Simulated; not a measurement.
# Ba2CuO3, r2SCAN: a self-consistent calculation at fixed positions

Program: an electronic-structure code (development build), plane waves with its own PAW datasets. The cell is a known structure type with other elements put in, at an estimated volume. It was generated, and needn't be a real material.

## Input

Lengths are in Å, energies in eV and positions fractional. Keys for the starting density, mixing and convergence are left out.

```yaml
crystal:
  lattice:
    - [0.0, 0.0, 3.827444]
    - [0.0, -4.070688, 0.0]
    - [6.652282, 2.035344, -1.913722]
  atoms:
    - { symbol: Ba, position: [0.3539, 0.3539, 0.7078] }
    - { symbol: Ba, position: [0.6461, 0.6461, 0.2922] }
    - { symbol: Cu, position: [0.0, 0.0, 0.0] }
    - { symbol: O, position: [0.0, 0.5, 0.0] }
    - { symbol: O, position: [0.1519, 0.1519, 0.3038] }
    - { symbol: O, position: [0.8481, 0.8481, 0.6962] }
kpoints:
  mp_grid: { grid: [5, 5, 3], shift: [0.0, 0.5, 0.0] }
magnetization:
  spin_polarized: false
scf:
  occupations: { method: methfessel_paxton, width: 0.0143 }
  lower_state_search: "off"
hamiltonian:
  pseudopotentials: { kind: paw }
  xc: r2scan
basis:
  ecutwfc: 500
```

## Result

- Free energy: -20271.0731 eV per cell, -3378.5122 eV per atom (its zero depends on the PAW datasets)
- Energy extrapolated to zero smearing: -20271.0731 eV per cell
- Valence electrons: 57
- k-points at the start of the run: 38
- Spin: not polarised

Electrons near each atom are the smooth valence density's integral over a sphere (radii in Å: Ba 1.40, Cu 1.40, O 0.95). The spheres may overlap, only waves up to 11 Å⁻¹ are summed, and the values aren't ionic charges.

| Atom | Electrons |
|---|---|
| Ba 1 | 7.41 |
| Ba 2 | 7.41 |
| Cu 3 | 18.77 |
| O 4 | 5.65 |
| O 5 | 5.63 |
| O 6 | 5.63 |

Long-wave Fourier components of the smooth valence density, as its integral over the cell times exp(-iG·r), in electrons:

| h k l | d, Å | Re | Im |
|---|---|---|---|
| 0 0 1 | 6.652 | 15.6 | 0.00 |
| 0 1 0 | 3.893 | 10.5 | 0.00 |
| 0 1 -1 | 3.893 | 10.5 | 0.00 |
| 1 0 0 | 3.678 | 20.9 | 0.00 |
| 1 0 -1 | 3.678 | 20.9 | 0.00 |
| 0 0 2 | 3.326 | 5.09 | 0.00 |
| 0 1 1 | 2.999 | 7.45 | 0.00 |
| 0 1 -2 | 2.999 | 7.45 | 0.00 |
| 1 0 1 | 2.898 | 16.1 | 0.00 |
| 1 0 -2 | 2.898 | 16.1 | 0.00 |
| 1 1 -1 | 2.788 | 24.4 | 0.00 |
| 1 -1 0 | 2.788 | 24.4 | 0.00 |
| 1 1 0 | 2.572 | 5.36 | 0.00 |
| 1 1 -2 | 2.572 | 5.36 | 0.00 |

This state isn't known to be the ground state.
